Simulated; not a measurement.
# S4Rb4Mn2, a composed functional: a self-consistent calculation at fixed positions

Program: an electronic-structure code (development build), plane waves with its own PAW datasets. The cell is strained, with displaced atoms. It was generated, and needn't be a real material.

## Input

Lengths are in Å, energies in eV and positions fractional. Keys for the starting density, mixing and convergence are left out.

```yaml
crystal:
  lattice:
    - [-0.044596, 0.070222, 6.243578]
    - [7.102529, 0.021627, -0.050434]
    - [3.593522, 6.562446, -3.073716]
  atoms:
    - { symbol: S, position: [0.949607, 0.321848, 0.787904] }
    - { symbol: S, position: [0.139668, 0.709988, 0.222503] }
    - { symbol: S, position: [0.542493, 0.105875, 0.205503] }
    - { symbol: S, position: [0.440021, 0.873242, 0.848532] }
    - { symbol: Rb, position: [0.145035, 0.211269, 0.275474] }
    - { symbol: Rb, position: [0.856895, 0.794882, 0.688133] }
    - { symbol: Rb, position: [0.352533, 0.50981, 0.677014] }
    - { symbol: Rb, position: [0.631288, 0.518352, 0.314063] }
    - { symbol: Mn, position: [0.260955, 0.017484, 0.996647] }
    - { symbol: Mn, position: [0.797469, 0.99133, 0.012729] }
kpoints:
  mp_grid: { grid: [3, 3, 3], shift: [0.0, 0.5, 0.0] }
magnetization:
  spin_polarized: false
scf:
  occupations: { method: fermi_dirac, width: 0.0839 }
  lower_state_search: "off"
hamiltonian:
  pseudopotentials: { kind: paw }
  xc: { exchange: pbe, correlation: pbe }
basis:
  ecutwfc: 420
```

## Result

- Free energy: -24479.7074 eV per cell, -2447.9707 eV per atom (its zero depends on the PAW datasets)
- Energy extrapolated to zero smearing: -24479.5455 eV per cell
- Valence electrons: 90
- k-points at the start of the run: 14
- Spin: not polarised

Electrons near each atom are the smooth valence density's integral over a sphere (radii in Å: S 1.32, Rb 1.40, Mn 1.40). The spheres may overlap, only waves up to 11 Å⁻¹ are summed, and the values aren't ionic charges.

| Atom | Electrons |
|---|---|
| S 1 | 5.30 |
| S 2 | 5.31 |
| S 3 | 5.31 |
| S 4 | 5.26 |
| Rb 5 | 7.49 |
| Rb 6 | 7.48 |
| Rb 7 | 7.50 |
| Rb 8 | 7.50 |
| Mn 9 | 14.45 |
| Mn 10 | 14.09 |

Long-wave Fourier components of the smooth valence density, as its integral over the cell times exp(-iG·r), in electrons:

| h k l | d, Å | Re | Im |
|---|---|---|---|
| 0 0 1 | 6.585 | 24.0 | -2.30 |
| 0 1 1 | 6.268 | 24.9 | -4.18 |
| 0 1 0 | 6.235 | 20.6 | 1.29 |
| 1 0 0 | 5.690 | 1.19 | -3.80 |
| 1 0 -1 | 5.592 | 4.00 | -4.65 |
| 1 -1 -1 | 4.722 | 4.23 | 0.33 |
| 1 1 0 | 4.655 | -1.29 | -1.57 |
| 1 -1 0 | 3.861 | 8.69 | 1.61 |
| 1 1 1 | 3.839 | -3.98 | -4.13 |
| 1 -1 -2 | 3.814 | -1.08 | 1.51 |
| 1 1 -1 | 3.765 | 1.02 | -1.39 |
| 0 1 2 | 3.745 | 30.6 | -0.45 |
| 0 1 -1 | 3.724 | 35.2 | 0.43 |
| 1 0 1 | 3.630 | 0.72 | -0.08 |

This state isn't known to be the ground state.
